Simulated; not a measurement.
# S4Li7, r2SCAN: a self-consistent calculation at fixed positions

Program: an electronic-structure code (development build), plane waves with its own PAW datasets. The cell is a crystal's, with a point defect. It was generated, and needn't be a real material.

## Input

Lengths are in Å, energies in eV and positions fractional. Keys for the starting density, mixing and convergence are left out.

```yaml
crystal:
  lattice:
    - [-2.803545, 2.669881, 5.863395]
    - [2.686875, -2.870098, 5.905169]
    - [2.869443, 2.894223, -0.079222]
  atoms:
    - { symbol: S, position: [0.003239, 0.998603, 0.996645] }
    - { symbol: S, position: [0.00059, 0.507353, 0.491817] }
    - { symbol: S, position: [0.490741, 0.011544, 0.501022] }
    - { symbol: S, position: [0.495913, 0.501283, 0.99953] }
    - { symbol: Li, position: [0.122704, 0.129111, 0.513298] }
    - { symbol: Li, position: [0.122499, 0.631884, 0.98918] }
    - { symbol: Li, position: [0.626667, 0.125826, 0.991905] }
    - { symbol: Li, position: [0.624241, 0.623306, 0.486054] }
    - { symbol: Li, position: [0.367265, 0.376801, 0.494623] }
    - { symbol: Li, position: [0.37624, 0.865681, 0.002866] }
    - { symbol: Li, position: [0.872585, 0.377606, 0.002644] }
kpoints:
  mp_grid: { grid: [3, 3, 5], shift: [0.0, 0.5, 0.5] }
magnetization:
  spin_polarized: false
scf:
  occupations: { method: fermi_dirac }
  lower_state_search: "off"
hamiltonian:
  pseudopotentials: { kind: paw }
  xc: r2scan
total_charge: 2
basis:
  ecutwfc: 500
```

## Result

- Free energy: -5075.6968 eV per cell, -461.4270 eV per atom (its zero depends on the PAW datasets)
- Energy extrapolated to zero smearing: -5075.5314 eV per cell
- Valence electrons: 43
- k-points at the start of the run: 23
- Spin: not polarised

Electrons near each atom are the smooth valence density's integral over a sphere (radii in Å: S 1.32, Li 1.40). The spheres may overlap, only waves up to 11 Å⁻¹ are summed, and the values aren't ionic charges.

| Atom | Electrons |
|---|---|
| S 1 | 5.04 |
| S 2 | 5.11 |
| S 3 | 5.10 |
| S 4 | 5.23 |
| Li 5 | 2.76 |
| Li 6 | 2.78 |
| Li 7 | 2.72 |
| Li 8 | 2.72 |
| Li 9 | 2.83 |
| Li 10 | 2.80 |
| Li 11 | 2.75 |

Long-wave Fourier components of the smooth valence density, as its integral over the cell times exp(-iG·r), in electrons:

| h k l | d, Å | Re | Im |
|---|---|---|---|
| 0 1 0 | 6.530 | -2.00 | -1.68 |
| 1 0 0 | 6.470 | -1.71 | -2.33 |
| 1 1 0 | 5.881 | 0.17 | -2.08 |
| 0 0 1 | 4.073 | 2.21 | 0.00 |
| 1 -1 0 | 3.900 | -2.06 | -0.49 |
| 1 2 0 | 3.517 | 1.39 | -1.06 |
| 0 1 -1 | 3.501 | 1.16 | 1.23 |
| 2 1 0 | 3.489 | 1.35 | -1.17 |
| 1 0 -1 | 3.469 | 1.02 | 1.39 |
| 1 0 1 | 3.425 | 1.47 | 1.74 |
| 0 1 1 | 3.413 | 1.53 | 2.24 |
| 1 1 -1 | 3.410 | 13.2 | 1.49 |
| 1 1 1 | 3.290 | 12.1 | 1.89 |
| 0 2 0 | 3.265 | 11.5 | -2.59 |

This state isn't known to be the ground state.
